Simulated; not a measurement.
# PbNiF5, r2SCAN: a self-consistent calculation at fixed positions

Program: an electronic-structure code (development build), plane waves with its own PAW datasets. The cell is a crystal's, with a point defect. It was generated, and needn't be a real material.

## Input

Lengths are in Å, energies in eV and positions fractional. Keys for the starting density, mixing and convergence are left out.

```yaml
crystal:
  lattice:
    - [2.549511, 4.501453, 0.042]
    - [-2.579238, 4.518617, 0.009892]
    - [0.038668, -2.979851, 4.521357]
  atoms:
    - { symbol: Pb, position: [0.49514, 0.479709, 0.503725] }
    - { symbol: Ni, position: [0.982199, 0.030203, 0.015133] }
    - { symbol: F, position: [0.194438, 0.64808, 0.757134] }
    - { symbol: F, position: [0.602607, 0.906011, 0.76195] }
    - { symbol: F, position: [0.781517, 0.354431, 0.246402] }
    - { symbol: F, position: [0.102411, 0.750338, 0.25728] }
    - { symbol: F, position: [0.385208, 0.132581, 0.271118] }
kpoints:
  mp_grid: { grid: [4, 4, 4], shift: [0.0, 0.5, 0.0] }
magnetization:
  spin_polarized: false
scf:
  occupations: { method: gaussian, width: 0.2396 }
  lower_state_search: "off"
hamiltonian:
  pseudopotentials: { kind: paw }
  xc: r2scan
total_charge: -2
basis:
  ecutwfc: 500
```

## Result

- Free energy: -21800.0454 eV per cell, -3114.2922 eV per atom (its zero depends on the PAW datasets)
- Energy extrapolated to zero smearing: -21799.9921 eV per cell
- Valence electrons: 69
- k-points at the start of the run: 32
- Spin: not polarised

Electrons near each atom are the smooth valence density's integral over a sphere (radii in Å: Pb 1.40, Ni 1.38, F 0.96). The spheres may overlap, only waves up to 11 Å⁻¹ are summed, and the values aren't ionic charges.

| Atom | Electrons |
|---|---|
| Pb 1 | 12.78 |
| Ni 2 | 18.56 |
| F 3 | 6.83 |
| F 4 | 6.81 |
| F 5 | 6.91 |
| F 6 | 6.82 |
| F 7 | 6.93 |

Long-wave Fourier components of the smooth valence density, as its integral over the cell times exp(-iG·r), in electrons:

| h k l | d, Å | Re | Im |
|---|---|---|---|
| 0 0 1 | 4.538 | 5.24 | -7.32 |
| 1 1 -1 | 4.266 | 10.7 | 2.77 |
| 1 0 0 | 4.247 | 4.24 | -2.23 |
| 0 1 0 | 4.241 | 7.31 | 0.96 |
| 1 1 0 | 3.780 | 22.8 | 6.47 |
| 0 1 -1 | 3.746 | 34.6 | -0.41 |
| 1 0 -1 | 3.694 | 23.3 | 8.62 |
| 1 0 1 | 2.724 | 20.2 | -2.83 |
| 1 1 -2 | 2.701 | 21.3 | -0.83 |
| 0 1 1 | 2.701 | 9.16 | -1.56 |
| 1 2 -1 | 2.601 | 8.73 | -3.78 |
| 2 1 -1 | 2.586 | 7.59 | 6.67 |
| 1 -1 0 | 2.564 | 4.21 | -1.99 |
| 1 1 1 | 2.343 | 3.18 | -6.20 |

This state isn't known to be the ground state.
